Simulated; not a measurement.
# Zn2Cr4S8, r2SCAN: a self-consistent calculation at fixed positions

Program: an electronic-structure code (development build), plane waves with its own PAW datasets. The cell is strained, with displaced atoms. It was generated, and needn't be a real material.

## Input

Lengths are in Å, energies in eV and positions fractional. Keys for the starting density, mixing and convergence are left out.

```yaml
crystal:
  lattice:
    - [-0.15432, 4.72272, 4.678305]
    - [4.912667, -0.160494, 4.684479]
    - [4.900107, 4.716334, -0.147934]
  atoms:
    - { symbol: Zn, position: [0.129513, 0.118881, 0.124653] }
    - { symbol: Zn, position: [0.875739, 0.872712, 0.877874] }
    - { symbol: Cr, position: [0.492493, 0.505692, 0.500666] }
    - { symbol: Cr, position: [0.004655, 0.503172, 0.497275] }
    - { symbol: Cr, position: [0.503274, 0.496607, 0.999258] }
    - { symbol: Cr, position: [0.507729, 0.002711, 0.503354] }
    - { symbol: S, position: [0.258956, 0.266002, 0.253905] }
    - { symbol: S, position: [0.27982, 0.73838, 0.744809] }
    - { symbol: S, position: [0.259451, 0.259734, 0.723422] }
    - { symbol: S, position: [0.742916, 0.272131, 0.737602] }
    - { symbol: S, position: [0.724248, 0.262453, 0.270372] }
    - { symbol: S, position: [0.751732, 0.733936, 0.740513] }
    - { symbol: S, position: [0.257941, 0.73189, 0.254163] }
    - { symbol: S, position: [0.742194, 0.747611, 0.261121] }
kpoints:
  mp_grid: { grid: [3, 3, 3], shift: [0.5, 0.5, 0.5] }
magnetization:
  spin_polarized: false
scf:
  occupations: { method: fermi_dirac, width: 0.022 }
  lower_state_search: "off"
hamiltonian:
  pseudopotentials: { kind: paw }
  xc: r2scan
basis:
  ecutwfc: 500
```

## Result

- Free energy: -27435.2147 eV per cell, -1959.6582 eV per atom (its zero depends on the PAW datasets)
- Energy extrapolated to zero smearing: -27435.2057 eV per cell
- Valence electrons: 128
- k-points at the start of the run: 14
- Spin: not polarised

Electrons near each atom are the smooth valence density's integral over a sphere (radii in Å: Zn 1.40, Cr 1.40, S 1.32). The spheres may overlap, only waves up to 11 Å⁻¹ are summed, and the values aren't ionic charges.

| Atom | Electrons |
|---|---|
| Zn 1 | 11.79 |
| Zn 2 | 11.87 |
| Cr 3 | 13.74 |
| Cr 4 | 13.65 |
| Cr 5 | 13.66 |
| Cr 6 | 13.61 |
| S 7 | 5.59 |
| S 8 | 5.57 |
| S 9 | 5.59 |
| S 10 | 5.54 |
| S 11 | 5.57 |
| S 12 | 5.63 |
| S 13 | 5.60 |
| S 14 | 5.56 |

Long-wave Fourier components of the smooth valence density, as the integral over the cell of the density times exp(-iG·r), in electrons:

| h k l | d, Å | Re | Im |
|---|---|---|---|
| 0 1 0 | 5.661 | -12.6 | 0.64 |
| 1 0 0 | 5.645 | -12.5 | -0.29 |
| 0 0 1 | 5.644 | -12.1 | 0.00 |
| 1 1 1 | 5.415 | 11.7 | -1.49 |
| 0 1 1 | 4.980 | 0.60 | 0.28 |
| 1 0 1 | 4.796 | -0.11 | -0.18 |
| 1 1 0 | 4.752 | 0.06 | 1.75 |
| 1 -1 0 | 3.516 | 18.3 | -0.04 |
| 1 0 -1 | 3.490 | 18.4 | 0.44 |
| 0 1 -1 | 3.433 | 18.1 | 0.60 |
| 1 1 2 | 3.396 | -17.9 | 2.40 |
| 1 2 1 | 3.388 | -18.1 | -1.28 |
| 2 1 1 | 3.321 | -17.8 | 0.79 |
| 1 -1 -1 | 3.025 | 30.9 | -1.91 |

This state isn't known to be the ground state. Spin polarisation was switched off, and a magnetic state may lie much lower.
